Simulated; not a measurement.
# C2H6, a composed functional: a self-consistent calculation at fixed positions

Program: an electronic-structure code (development build), plane waves with its own PAW datasets. The system is an isolated atom, molecule or cluster in a periodic box.

## Input

Lengths are in Å, energies in eV and positions fractional. Keys for the starting density, mixing and convergence are left out.

```yaml
crystal:
  lattice:
    - [12.990265, 0.0, 0.0]
    - [0.0, 12.879415, 0.0]
    - [0.0, 0.0, 12.660736]
  atoms:
    - { symbol: C, position: [0.457627793, 0.481948527, 0.51672139] }
    - { symbol: C, position: [0.553409607, 0.52665289, 0.476760888] }
    - { symbol: H, position: [0.452778176, 0.393067246, 0.498685635] }
    - { symbol: H, position: [0.389713085, 0.515708924, 0.469257223] }
    - { symbol: H, position: [0.435563807, 0.50000271, 0.600143603] }
    - { symbol: H, position: [0.567817216, 0.486531429, 0.399856397] }
    - { symbol: H, position: [0.549041624, 0.606932754, 0.471113206] }
    - { symbol: H, position: [0.610286915, 0.510530588, 0.525415993] }
kpoints:
  mp_grid: { grid: [1, 1, 1], shift: [0.0, 0.0, 0.0] }
magnetization:
  spin_polarized: false
scf:
  occupations: { method: fixed }
  lower_state_search: "off"
hamiltonian:
  pseudopotentials: { kind: paw }
  xc:
    exchange: { pbe: { weight: 1.0, kappa: 0.849, mu: 0.129 } }
    correlation: pbe
basis:
  ecutwfc: 420
```

## Result

- Free energy: -586.8151 eV per cell, -73.3519 eV per atom (its zero depends on the PAW datasets)
- Valence electrons: 14
- k-points at the start of the run: 1
- Spin: not polarised

Electrons near each atom are the smooth valence density's integral over a sphere (radii in Å: C 1.06, H 0.66). The spheres may overlap, only waves up to 11 Å⁻¹ are summed, and the values aren't ionic charges.

| Atom | Electrons |
|---|---|
| C 1 | 4.55 |
| C 2 | 4.87 |
| H 3 | 0.79 |
| H 4 | 0.81 |
| H 5 | 0.84 |
| H 6 | 0.84 |
| H 7 | 0.94 |
| H 8 | 1.02 |

Long-wave Fourier components of the smooth valence density, as its integral over the cell times exp(-iG·r), in electrons:

| h k l | d, Å | Re | Im |
|---|---|---|---|
| 1 0 0 | 12.990 | -12.6 | 0.28 |
| 0 1 0 | 12.879 | -13.1 | 0.28 |
| 0 0 1 | 12.661 | -13.1 | -0.37 |
| 1 1 0 | 9.146 | 11.1 | -0.49 |
| 1 -1 0 | 9.146 | 12.4 | -0.04 |
| 1 0 1 | 9.067 | 12.4 | 0.06 |
| 1 0 -1 | 9.067 | 11.2 | -0.58 |
| 0 1 1 | 9.029 | 12.5 | 0.05 |
| 0 1 -1 | 9.029 | 12.1 | -0.59 |
| 1 1 1 | 7.414 | -11.2 | 0.20 |
| 1 1 -1 | 7.414 | -9.68 | 0.72 |
| 1 -1 1 | 7.414 | -12.0 | -0.27 |
| 1 -1 -1 | 7.414 | -11.3 | 0.32 |
| 2 0 0 | 6.495 | 8.92 | -0.45 |

This state isn't known to be the ground state.
